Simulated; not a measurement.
# Tl2Fe2Se4, PBE +U with spin-orbit coupling: a self-consistent calculation at fixed positions

Program: an electronic-structure code (development build), plane waves with its own PAW datasets. The cell is a known structure type with other elements put in, at an estimated volume. It was generated, and needn't be a real material.

## Input

Lengths are in Å, energies in eV and positions fractional. Keys for the starting density, mixing and convergence are left out.

```yaml
crystal:
  lattice:
    - [0.0, 0.0, 6.339669]
    - [3.977977, -3.977977, 3.169835]
    - [3.977977, 3.977977, -3.169835]
  atoms:
    - { symbol: Tl, position: [0.25, 0.0, 0.0] }
    - { symbol: Tl, position: [0.75, 0.0, 0.0] }
    - { symbol: Fe, position: [0.75, 0.5, 0.5], spin: 4, spin_axis: [0.61605, 0.61605, -0.49089] }
    - { symbol: Fe, position: [0.25, 0.5, 0.5], spin: -4, spin_axis: [0.61605, 0.61605, -0.49089] }
    - { symbol: Se, position: [0.657, 0.5, 0.814] }
    - { symbol: Se, position: [0.157, 0.186, 0.5] }
    - { symbol: Se, position: [0.343, 0.5, 0.186] }
    - { symbol: Se, position: [0.843, 0.814, 0.5] }
kpoints:
  mp_grid: { grid: [4, 3, 3], shift: [0.0, 0.5, 0.5] }
magnetization:
  noncollinear: true
  spin_orbit: true
scf:
  occupations: { method: fermi_dirac }
hamiltonian:
  pseudopotentials: { kind: paw_fr }
  xc: pbe
  hubbard:
    projectors: all-electron-ortho-atomic
    sites: [{ species: Fe, l: d, u_eff: 3.55 }]
basis:
  ecutwfc: 420
```

## Result

- Free energy: -53796.4867 eV per cell, -6724.5608 eV per atom (its zero depends on the PAW datasets)
- Energy extrapolated to zero smearing: -53796.4827 eV per cell
- Valence electrons: 122
- k-points at the start of the run: 36
- Spin: spinor wavefunctions
- Total spin moment of the cell: about (0.0, 0.0, 0.0) μB

Electrons near each atom are the smooth valence density's integral over a sphere (radii in Å: Tl 1.40, Fe 1.40, Se 1.40). The spheres may overlap, only waves up to 11 Å⁻¹ are summed, and the values aren't ionic charges. The spin moments are the program's own, under a smooth weight round each atom that overlaps its neighbours', so an atom can show some of a neighbour's spin and they needn't add up to the total.

| Atom | Electrons | Spin moment (x, y, z), μB |
|---|---|---|
| Tl 1 | 11.15 | 0.00, 0.00, 0.00 |
| Tl 2 | 11.15 | 0.00, 0.00, 0.00 |
| Fe 3 | 15.48 | 2.49, 2.18, 0.40 |
| Fe 4 | 15.48 | -2.49, -2.18, -0.40 |
| Se 5 | 15.08 | 0.00, 0.00, 0.00 |
| Se 6 | 15.08 | 0.00, 0.00, 0.00 |
| Se 7 | 15.08 | 0.00, 0.00, 0.00 |
| Se 8 | 15.08 | 0.00, 0.00, 0.00 |

Eigenvalues of the Hubbard occupation matrices (spin and orbital together):

- Fe 3 3d: 0.09 0.13 0.26 0.45 0.47 0.98 0.98 0.99 0.99 1.00
- Fe 4 3d: 0.09 0.13 0.26 0.45 0.47 0.98 0.98 0.99 0.99 1.00

Long-wave Fourier components of the smooth valence density, as the integral over the cell of the density times exp(-iG·r), in electrons:

| h k l | d, Å | Re | Im |
|---|---|---|---|
| 0 1 0 | 5.626 | -24.6 | 0.00 |
| 0 0 1 | 5.626 | -24.6 | 0.00 |
| 0 1 -1 | 3.978 | 23.5 | 0.00 |
| 0 1 1 | 3.978 | 23.5 | 0.00 |
| 2 1 -1 | 3.170 | 7.34 | 0.00 |
| 1 0 -2 | 3.103 | 34.2 | 0.00 |
| 1 1 -2 | 3.103 | -34.2 | 0.00 |
| 1 2 -1 | 3.103 | 34.2 | 0.00 |
| 1 -1 -1 | 3.103 | -34.2 | 0.00 |
| 1 2 0 | 3.103 | -34.2 | 0.00 |
| 1 -1 0 | 3.103 | 34.2 | 0.00 |
| 1 0 1 | 3.103 | -34.2 | 0.00 |
| 1 1 1 | 3.103 | 34.2 | 0.00 |
| 0 2 0 | 2.813 | 40.8 | 0.00 |

This state isn't known to be the ground state.
